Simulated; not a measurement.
# Ir2Se8Li2, a composed functional: a self-consistent calculation at fixed positions

Program: an electronic-structure code (development build), plane waves with its own PAW datasets. The cell is a known structure type with other elements put in, then strained and with its atoms displaced. It was generated, and needn't be a real material.

## Input

Lengths are in Å, energies in eV and positions fractional. Keys for the starting density, mixing and convergence are left out.

```yaml
crystal:
  lattice:
    - [-0.199478, 6.430279, -0.056532]
    - [6.533282, -0.199478, -0.152858]
    - [3.298334, 3.164008, -5.601152]
  atoms:
    - { symbol: Ir, position: [0.248793, 0.251643, 0.500211] }
    - { symbol: Ir, position: [0.734922, 0.800902, 0.46423] }
    - { symbol: Se, position: [0.656974, 0.51184, 0.32218] }
    - { symbol: Se, position: [0.500193, 0.001521, 0.255282] }
    - { symbol: Se, position: [0.014287, 0.198455, 0.308925] }
    - { symbol: Se, position: [0.242801, 0.714169, 0.25057] }
    - { symbol: Se, position: [0.873762, 0.350868, 0.674058] }
    - { symbol: Se, position: [0.979511, 0.776644, 0.716096] }
    - { symbol: Se, position: [0.54606, 0.005077, 0.672841] }
    - { symbol: Se, position: [0.226707, 0.398968, 0.805629] }
    - { symbol: Li, position: [0.940761, 0.972021, 0.09381] }
    - { symbol: Li, position: [0.494665, 0.591918, 0.951995] }
kpoints:
  mp_grid: { grid: [4, 4, 4], shift: [0.0, 0.5, 0.5] }
magnetization:
  spin_polarized: false
scf:
  occupations: { method: methfessel_paxton, width: 0.047 }
  lower_state_search: "off"
hamiltonian:
  pseudopotentials: { kind: paw }
  xc: { exchange: { rpw86: 0.65, b88: 0.35 }, correlation: pbesol }
basis:
  ecutwfc: 420
```

## Result

- Free energy: -68447.0992 eV per cell, -5703.9249 eV per atom (its zero depends on the PAW datasets)
- Energy extrapolated to zero smearing: -68447.0992 eV per cell
- Valence electrons: 168
- k-points at the start of the run: 32
- Spin: not polarised

Electrons near each atom are the smooth valence density's integral over a sphere (radii in Å: Ir 1.40, Se 1.40, Li 1.40). The spheres may overlap, only waves up to 11 Å⁻¹ are summed, and the values aren't ionic charges.

| Atom | Electrons |
|---|---|
| Ir 1 | 15.96 |
| Ir 2 | 16.06 |
| Se 3 | 15.06 |
| Se 4 | 14.98 |
| Se 5 | 15.07 |
| Se 6 | 14.99 |
| Se 7 | 14.96 |
| Se 8 | 14.86 |
| Se 9 | 15.03 |
| Se 10 | 14.90 |
| Li 11 | 3.64 |
| Li 12 | 2.86 |

Long-wave Fourier components of the smooth valence density, as its integral over the cell times exp(-iG·r), in electrons:

| h k l | d, Å | Re | Im |
|---|---|---|---|
| 0 1 1 | 5.728 | 2.50 | -2.16 |
| 1 0 1 | 5.591 | -2.88 | 2.85 |
| 1 0 0 | 5.495 | 3.78 | -0.83 |
| 0 0 1 | 5.491 | -46.6 | -5.70 |
| 0 1 0 | 5.490 | 2.87 | -3.82 |
| 1 -1 0 | 4.723 | 0.98 | 15.8 |
| 1 1 1 | 4.438 | -3.69 | -12.2 |
| 1 -1 -1 | 3.617 | -12.8 | 3.24 |
| 1 -1 1 | 3.545 | -9.29 | -1.65 |
| 1 1 2 | 3.533 | -3.93 | 3.16 |
| 1 1 0 | 3.376 | -27.4 | -3.68 |
| 0 1 2 | 3.260 | 3.65 | -21.2 |
| 0 2 1 | 3.259 | -14.6 | -8.29 |
| 2 0 1 | 3.210 | -5.33 | 9.00 |

This state isn't known to be the ground state.
